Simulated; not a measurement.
# Co2TaGaSn4La2As4, r2SCAN: a self-consistent calculation at fixed positions

Program: an electronic-structure code (development build), plane waves with its own PAW datasets. The cell is a stack of two films. It was generated, and needn't be a real material.

## Input

Lengths are in Å, energies in eV and positions fractional. Keys for the starting density, mixing and convergence are left out.

```yaml
crystal:
  lattice:
    - [4.28187, -0.001662, 0.021225]
    - [2.139494, 3.689637, -0.013616]
    - [0.11447, -0.150879, 23.12256]
  atoms:
    - { symbol: Co, position: [0.734185, 0.323449, 0.129004] }
    - { symbol: Co, position: [0.109829, 0.696925, 0.061481] }
    - { symbol: Ta, position: [0.754609, 0.315789, 0.02424] }
    - { symbol: Ga, position: [0.426948, 0.936352, 0.087316] }
    - { symbol: Sn, position: [0.243188, 0.674651, 0.515016] }
    - { symbol: Sn, position: [0.623105, 0.981134, 0.919435] }
    - { symbol: Sn, position: [0.318891, 0.637823, 0.630189] }
    - { symbol: Sn, position: [0.612766, 0.915165, 0.231631] }
    - { symbol: La, position: [0.9299, 0.376604, 0.363308] }
    - { symbol: La, position: [0.88603, 0.343422, 0.774143] }
    - { symbol: As, position: [0.229203, 0.558899, 0.86087] }
    - { symbol: As, position: [0.675437, 0.970358, 0.45943] }
    - { symbol: As, position: [0.246114, 0.696633, 0.269243] }
    - { symbol: As, position: [0.543161, 0.02151, 0.677827] }
kpoints:
  mp_grid: { grid: [5, 5, 1], shift: [0.5, 0.5, 0.5] }
magnetization:
  spin_polarized: false
scf:
  occupations: { method: fermi_dirac, width: 0.0872 }
  lower_state_search: "off"
hamiltonian:
  pseudopotentials: { kind: paw }
  xc: r2scan
basis:
  ecutwfc: 500
```

## Result

- Free energy: -80138.3114 eV per cell, -5724.1651 eV per atom (its zero depends on the PAW datasets)
- Energy extrapolated to zero smearing: -80138.1634 eV per cell
- Valence electrons: 198
- k-points at the start of the run: 13
- Spin: not polarised

Electrons near each atom are the smooth valence density's integral over a sphere (radii in Å: Co 1.39, Ta 1.40, Ga 1.40, Sn 1.40, La 1.40, As 1.40). The spheres may overlap, only waves up to 11 Å⁻¹ are summed, and the values aren't ionic charges.

| Atom | Electrons |
|---|---|
| Co 1 | 16.44 |
| Co 2 | 16.93 |
| Ta 3 | 11.10 |
| Ga 4 | 12.36 |
| Sn 5 | 12.28 |
| Sn 6 | 12.20 |
| Sn 7 | 12.35 |
| Sn 8 | 12.35 |
| La 9 | 8.13 |
| La 10 | 8.15 |
| As 11 | 14.20 |
| As 12 | 14.12 |
| As 13 | 14.31 |
| As 14 | 14.18 |

Long-wave Fourier components of the smooth valence density, as its integral over the cell times exp(-iG·r), in electrons:

| h k l | d, Å | Re | Im |
|---|---|---|---|
| 0 0 1 | 23.120 | 22.9 | -14.2 |
| 0 0 2 | 11.560 | 10.9 | -24.2 |
| 0 0 3 | 7.707 | -2.24 | -12.2 |
| 0 0 4 | 5.780 | -6.58 | -9.90 |
| 0 0 5 | 4.624 | -41.0 | -50.7 |
| 0 0 6 | 3.853 | -12.3 | 1.55 |
| 1 0 0 | 3.705 | -22.6 | -0.62 |
| 1 1 0 | 3.703 | 13.9 | 30.3 |
| 0 1 0 | 3.690 | 3.82 | 26.4 |
| 1 0 1 | 3.667 | 16.3 | 4.42 |
| 1 1 1 | 3.657 | -5.49 | -13.9 |
| 1 1 -1 | 3.655 | 17.3 | 5.97 |
| 0 1 -1 | 3.651 | -12.2 | -6.43 |
| 1 0 -1 | 3.649 | -5.88 | 13.8 |

This state isn't known to be the ground state.
